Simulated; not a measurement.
# Cr4Si2O8, PBE: a self-consistent calculation at fixed positions

Program: an electronic-structure code (development build), plane waves with its own PAW datasets. The cell is a slab in vacuum. It was generated, and needn't be a real material.

## Input

Lengths are in Å, energies in eV and positions fractional. Keys for the starting density, mixing and convergence are left out.

```yaml
crystal:
  lattice:
    - [6.209877, 0.0, 0.0]
    - [-1.275571, 5.374438, 0.0]
    - [0.0, 0.0, 20.35651145]
  atoms:
    - { symbol: Cr, position: [0.390296, 0.752757, 0.4992764], spin: 3.0 }
    - { symbol: Cr, position: [0.505478, 0.205131, 0.55836009], spin: 3.0 }
    - { symbol: Cr, position: [0.922903, 0.819814, 0.49868859], spin: 3.0 }
    - { symbol: Cr, position: [0.7807, 0.330231, 0.44320483], spin: 3.0 }
    - { symbol: Si, position: [0.285478, 0.199081, 0.41755681] }
    - { symbol: Si, position: [0.014928, 0.359979, 0.58244319] }
    - { symbol: O, position: [0.156975, 0.396128, 0.41997805] }
    - { symbol: O, position: [0.496241, 0.324434, 0.45937179] }
    - { symbol: O, position: [0.665953, 0.686801, 0.56410966] }
    - { symbol: O, position: [0.180849, 0.925311, 0.44923522] }
    - { symbol: O, position: [0.176031, 0.153296, 0.57976421] }
    - { symbol: O, position: [0.829381, 0.25664, 0.53743991] }
    - { symbol: O, position: [0.659328, 0.849249, 0.43525022] }
    - { symbol: O, position: [0.161451, 0.678879, 0.54871669] }
kpoints:
  mp_grid: { grid: [3, 4, 1], shift: [0.5, 0.5, 0.0] }
magnetization:
  spin_polarized: true
scf:
  occupations: { method: fermi_dirac, width: 0.0783 }
hamiltonian:
  pseudopotentials: { kind: paw }
  xc: pbe
efield:
  axis: 3
  dipole_correction: true
  amplitude: 0.293
basis:
  ecutwfc: 420
```

## Result

- Free energy: -19317.3150 eV per cell, -1379.8082 eV per atom (its zero depends on the PAW datasets)
- Energy extrapolated to zero smearing: -19317.2365 eV per cell
- Valence electrons: 112
- k-points at the start of the run: 6
- Spin: collinear
- Total spin moment of the cell: about 0.2 μB

Electrons near each atom are the smooth valence density's integral over a sphere (radii in Å: Cr 1.40, Si 1.40, O 0.95). The spheres may overlap, only waves up to 11 Å⁻¹ are summed, and the values aren't ionic charges. The spin moments are the program's own, from other spheres that don't overlap.

| Atom | Electrons | Spin moment, μB |
|---|---|---|
| Cr 1 | 13.84 | -2.05 |
| Cr 2 | 13.13 | 2.89 |
| Cr 3 | 13.46 | 2.42 |
| Cr 4 | 13.48 | -2.58 |
| Si 5 | 6.97 | 0.03 |
| Si 6 | 5.75 | -0.04 |
| O 7 | 5.84 | 0.04 |
| O 8 | 5.94 | -0.01 |
| O 9 | 5.46 | -0.14 |
| O 10 | 5.87 | 0.01 |
| O 11 | 5.71 | -0.07 |
| O 12 | 5.98 | -0.01 |
| O 13 | 5.49 | 0.10 |
| O 14 | 5.78 | -0.01 |

Long-wave Fourier components of the smooth valence density, as its integral over the cell times exp(-iG·r), in electrons:

| h k l | d, Å | Re | Im |
|---|---|---|---|
| 0 0 1 | 20.357 | -105 | -0.33 |
| 0 0 2 | 10.178 | 84.6 | 0.60 |
| 0 0 3 | 6.785 | -57.1 | -0.80 |
| 1 0 0 | 6.042 | -4.29 | 2.31 |
| 1 0 1 | 5.792 | 5.90 | -4.31 |
| 1 0 -1 | 5.792 | 2.65 | -1.11 |
| 0 1 0 | 5.374 | 1.76 | -4.40 |
| 0 1 1 | 5.196 | -1.96 | 4.10 |
| 0 1 -1 | 5.196 | -2.06 | 0.44 |
| 1 0 2 | 5.196 | -7.22 | 6.69 |
| 1 0 -2 | 5.196 | -0.94 | 0.49 |
| 0 0 4 | 5.089 | 28.5 | 0.91 |
| 0 1 2 | 4.753 | 2.60 | 0.18 |
| 0 1 -2 | 4.753 | 2.70 | 6.63 |

This state isn't known to be the ground state.
